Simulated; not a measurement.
# SeLi, PBE: a self-consistent calculation at fixed positions

Program: an electronic-structure code (development build), plane waves with its own PAW datasets. The cell is a known structure type with other elements put in, then strained and with its atoms displaced. It was generated, and needn't be a real material.

## Input

Lengths are in Å, energies in eV and positions fractional. Keys for the starting density, mixing and convergence are left out.

```yaml
crystal:
  lattice:
    - [-0.060995, 2.651684, 2.646777]
    - [2.59093, 0.004252, 2.58153]
    - [2.644346, 2.639853, -0.049164]
  atoms:
    - { symbol: Se, position: [0.408266, 0.497185, 0.588419] }
    - { symbol: Li, position: [0.966986, 0.983759, 0.053069] }
kpoints:
  mp_grid: { grid: [6, 6, 6], shift: [0.5, 0.5, 0.0] }
magnetization:
  spin_polarized: false
scf:
  occupations: { method: fermi_dirac }
  lower_state_search: "off"
hamiltonian:
  pseudopotentials: { kind: paw }
  xc: pbe
basis:
  ecutwfc: 420
```

## Result

- Free energy: -5674.9446 eV per cell, -2837.4723 eV per atom (its zero depends on the PAW datasets)
- Energy extrapolated to zero smearing: -5674.9150 eV per cell
- Valence electrons: 19
- k-points at the start of the run: 108
- Spin: not polarised

Electrons near each atom are the smooth valence density's integral over a sphere (radii in Å: Se 1.40, Li 1.40). The spheres may overlap, only waves up to 11 Å⁻¹ are summed, and the values aren't ionic charges.

| Atom | Electrons |
|---|---|
| Se 1 | 14.88 |
| Li 2 | 2.85 |

Long-wave Fourier components of the smooth valence density, as its integral over the cell times exp(-iG·r), in electrons:

| h k l | d, Å | Re | Im |
|---|---|---|---|
| 1 0 0 | 3.105 | -7.45 | -5.68 |
| 0 0 1 | 3.087 | -7.62 | 5.23 |
| 1 1 1 | 3.011 | -9.04 | -0.47 |
| 0 1 0 | 3.005 | -9.04 | 0.00 |
| 0 1 1 | 2.646 | 10.2 | -5.46 |
| 1 0 1 | 2.644 | 11.6 | -0.01 |
| 1 1 0 | 2.637 | 9.83 | 6.05 |
| 1 0 -1 | 1.910 | 4.38 | 7.43 |
| 1 -1 0 | 1.873 | 7.58 | 4.00 |
| 2 1 1 | 1.873 | 7.34 | 4.45 |
| 1 1 2 | 1.868 | 7.63 | -4.08 |
| 0 1 -1 | 1.861 | 7.36 | 4.52 |
| 1 2 1 | 1.829 | 8.51 | 0.51 |
| 1 -1 -1 | 1.616 | -1.52 | -4.97 |

This state isn't known to be the ground state.
